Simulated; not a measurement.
# Yb2Br4, r2SCAN +U: a self-consistent calculation at fixed positions

Program: an electronic-structure code (development build), plane waves with its own PAW datasets. The cell is strained, with displaced atoms. It was generated, and needn't be a real material.

## Input

Lengths are in Å, energies in eV and positions fractional. Keys for the starting density, mixing and convergence are left out.

```yaml
crystal:
  lattice:
    - [6.738503, -0.020871, -0.078022]
    - [-0.021815, 6.959557, -0.015672]
    - [-0.051426, -0.009882, 4.499059]
  atoms:
    - { symbol: Yb, position: [0.997516, 0.998723, 0.989713] }
    - { symbol: Yb, position: [0.510472, 0.501908, 0.515577] }
    - { symbol: Br, position: [0.260996, 0.323078, 0.990481] }
    - { symbol: Br, position: [0.729993, 0.658264, 0.994784] }
    - { symbol: Br, position: [0.764894, 0.156612, 0.494395] }
    - { symbol: Br, position: [0.235794, 0.839936, 0.513554] }
kpoints:
  mp_grid: { grid: [3, 3, 4], shift: [0.0, 0.5, 0.0] }
magnetization:
  spin_polarized: true
scf:
  occupations: { method: fermi_dirac, width: 0.0729 }
hamiltonian:
  pseudopotentials: { kind: paw }
  xc: r2scan
  hubbard:
    projectors: all-electron-ortho-atomic
    sites: [{ species: Yb, l: f, u_eff: 5.3 }]
basis:
  ecutwfc: 500
```

## Result

- Free energy: -38795.8485 eV per cell, -6465.9747 eV per atom (its zero depends on the PAW datasets)
- Energy extrapolated to zero smearing: -38795.8485 eV per cell
- Valence electrons: 76
- k-points at the start of the run: 19
- Spin: collinear, with every site's spin moment under 0.01 μB

Electrons near each atom are the smooth valence density's integral over a sphere (radii in Å: Yb 1.40, Br 1.40). The spheres may overlap, only waves up to 11 Å⁻¹ are summed, and the values aren't ionic charges.

| Atom | Electrons |
|---|---|
| Yb 1 | 22.04 |
| Yb 2 | 22.03 |
| Br 3 | 6.14 |
| Br 4 | 6.16 |
| Br 5 | 6.15 |
| Br 6 | 6.14 |

Long-wave Fourier components of the smooth valence density, as the integral over the cell of the density times exp(-iG·r), in electrons:

| h k l | d, Å | Re | Im |
|---|---|---|---|
| 0 1 0 | 6.959 | 0.63 | 0.14 |
| 1 0 0 | 6.737 | -0.01 | 1.69 |
| 1 -1 0 | 4.856 | 41.5 | -1.10 |
| 1 1 0 | 4.825 | 40.8 | -1.74 |
| 0 0 1 | 4.498 | 0.07 | 3.91 |
| 0 1 -1 | 3.786 | 28.8 | 0.34 |
| 1 0 -1 | 3.781 | 34.8 | -0.33 |
| 0 1 1 | 3.770 | 28.1 | -1.04 |
| 1 0 1 | 3.702 | 35.4 | -1.57 |
| 0 2 0 | 3.480 | 29.1 | -0.66 |
| 2 0 0 | 3.369 | 21.4 | -2.15 |
| 1 1 -1 | 3.323 | -11.9 | -1.52 |
| 1 -1 -1 | 3.322 | 11.5 | -2.20 |
| 1 -1 1 | 3.278 | 11.8 | 3.79 |

This state isn't known to be the ground state.
